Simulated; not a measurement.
# VPbO3, LDA with spin-orbit coupling: a self-consistent calculation at fixed positions

Program: an electronic-structure code (development build), plane waves with its own PAW datasets. The cell matches entry 4000425 of the Crystallography Open Database, at 0.984 times its volume per atom.

## Input

Lengths are in Å, energies in eV and positions fractional. Keys for the starting density, mixing and convergence are left out.

```yaml
crystal:
  lattice:
    - [3.779706, 0.0, 0.0]
    - [0.0, 3.779706, 0.0]
    - [0.0, 0.0, 4.645297]
  atoms:
    - { symbol: V, position: [0.0, 0.0, 0.0] }
    - { symbol: Pb, position: [0.5, 0.5, 0.5708] }
    - { symbol: O, position: [0.5, 0.0, 0.8806] }
    - { symbol: O, position: [0.0, 0.5, 0.8806] }
    - { symbol: O, position: [0.0, 0.0, 0.358] }
kpoints:
  mp_grid: { grid: [5, 5, 4], shift: [0.0, 0.0, 0.5] }
magnetization:
  noncollinear: true
  spin_orbit: true
scf:
  occupations: { method: gaussian, width: 0.0146 }
hamiltonian:
  pseudopotentials: { kind: paw_fr }
  xc: lda
basis:
  ecutwfc: 420
```

## Result

- Free energy: -16167.0291 eV per cell, -3233.4058 eV per atom (its zero depends on the PAW datasets)
- Energy extrapolated to zero smearing: -16167.0283 eV per cell
- Valence electrons: 45
- k-points at the start of the run: 12
- Spin: spinor wavefunctions, with every site's spin moment under 0.01 μB

Electrons near each atom are the smooth valence density's integral over a sphere (radii in Å: V 1.40, Pb 1.40, O 0.95). The spheres may overlap, only waves up to 11 Å⁻¹ are summed, and the values aren't ionic charges.

| Atom | Electrons |
|---|---|
| V 1 | 13.57 |
| Pb 2 | 11.98 |
| O 3 | 5.67 |
| O 4 | 5.67 |
| O 5 | 5.66 |

Long-wave Fourier components of the smooth valence density, as its integral over the cell times exp(-iG·r), in electrons:

| h k l | d, Å | Re | Im |
|---|---|---|---|
| 0 0 1 | 4.645 | 5.53 | 7.52 |
| 0 1 0 | 3.780 | 5.28 | 0.00 |
| 1 0 0 | 3.780 | 5.28 | 0.00 |
| 0 1 1 | 2.932 | 12.0 | -6.55 |
| 0 1 -1 | 2.932 | 12.0 | 6.55 |
| 1 0 1 | 2.932 | 12.0 | -6.55 |
| 1 0 -1 | 2.932 | 12.0 | 6.55 |
| 1 1 0 | 2.673 | 9.94 | 0.00 |
| 1 -1 0 | 2.673 | 9.94 | 0.00 |
| 0 0 2 | 2.323 | 9.94 | 6.53 |
| 1 1 1 | 2.317 | -5.77 | -5.43 |
| 1 1 -1 | 2.317 | -5.77 | 5.43 |
| 1 -1 1 | 2.317 | -5.77 | -5.43 |
| 1 -1 -1 | 2.317 | -5.77 | 5.43 |

A later search on this cell and these settings reached a lower state, so the state above isn't the ground state.
